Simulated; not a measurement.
# CoMn2, LDA: a self-consistent calculation at fixed positions

Program: an electronic-structure code (development build), plane waves with its own PAW datasets. The cell is a known structure type with other elements put in, at an estimated volume. It was generated, and needn't be a real material.

## Input

Lengths are in Å, energies in eV and positions fractional. Keys for the starting density, mixing and convergence are left out.

```yaml
crystal:
  lattice:
    - [2.62977319, 0.0, 0.0]
    - [-1.31488659, 2.27745038, 0.0]
    - [0.0, 0.0, 6.44147163]
  atoms:
    - { symbol: Co, position: [0.0, 0.0, 0.0], spin: 1.9, spin_axis: [-0.89171, -0.4475, -0.06779] }
    - { symbol: Mn, position: [0.333333333, 0.666666667, 0.333333333], spin: 2.85, spin_axis: [0.36242, -0.35618, -0.86127] }
    - { symbol: Mn, position: [0.666666667, 0.333333333, 0.666666667], spin: 2.85, spin_axis: [0.08435, -0.8924, -0.44328] }
kpoints:
  mp_grid: { grid: [8, 8, 3], shift: [0.0, 0.0, 0.5] }
magnetization:
  noncollinear: true
  spin_orbit: false
scf:
  occupations: { method: fermi_dirac, width: 0.0783 }
hamiltonian:
  pseudopotentials: { kind: paw }
  xc: lda
basis:
  ecutwfc: 420
```

## Result

The moments were held by a constraint that the input above leaves out: spin_locking {"lock_directions": true}.

- Free energy: -12743.7980 eV per cell, -4247.9327 eV per atom (its zero depends on the PAW datasets)
- Energy extrapolated to zero smearing: -12743.7360 eV per cell
- Valence electrons: 47
- k-points at the start of the run: 45
- Spin: spinor wavefunctions
- Total spin moment of the cell: about (-0.9, -0.9, -0.6) μB

Electrons near each atom are the smooth valence density's integral over a sphere (radii in Å: Co 1.39, Mn 1.40). The spheres may overlap, only waves up to 11 Å⁻¹ are summed, and the values aren't ionic charges. The spin moments are the program's own, under a smooth weight round each atom that overlaps its neighbours', so an atom can show some of a neighbour's spin and they needn't add up to the total.

| Atom | Electrons | Spin moment (x, y, z), μB |
|---|---|---|
| Co 1 | 16.62 | -1.05, -0.53, -0.08 |
| Mn 2 | 14.63 | 0.14, -0.15, -0.35 |
| Mn 3 | 14.63 | 0.02, -0.22, -0.11 |

Long-wave Fourier components of the smooth valence density, as its integral over the cell times exp(-iG·r), in electrons:

| h k l | d, Å | Re | Im |
|---|---|---|---|
| 0 0 1 | 6.441 | 2.07 | 0.00 |
| 0 0 2 | 3.221 | 2.20 | 0.00 |
| 0 1 0 | 2.277 | 2.15 | 0.00 |
| 1 0 0 | 2.277 | 2.15 | 0.00 |
| 1 -1 0 | 2.277 | 2.15 | 0.00 |
| 0 1 1 | 2.147 | 26.0 | 0.00 |
| 0 1 -1 | 2.147 | 2.15 | 0.00 |
| 1 0 1 | 2.147 | 2.15 | 0.00 |
| 1 0 -1 | 2.147 | 26.0 | 0.00 |
| 1 -1 1 | 2.147 | 26.0 | 0.00 |
| 1 -1 -1 | 2.147 | 2.15 | 0.00 |
| 0 0 3 | 2.147 | 26.0 | 0.00 |
| 0 1 2 | 1.859 | 2.04 | 0.00 |
| 0 1 -2 | 1.859 | 22.6 | 0.00 |
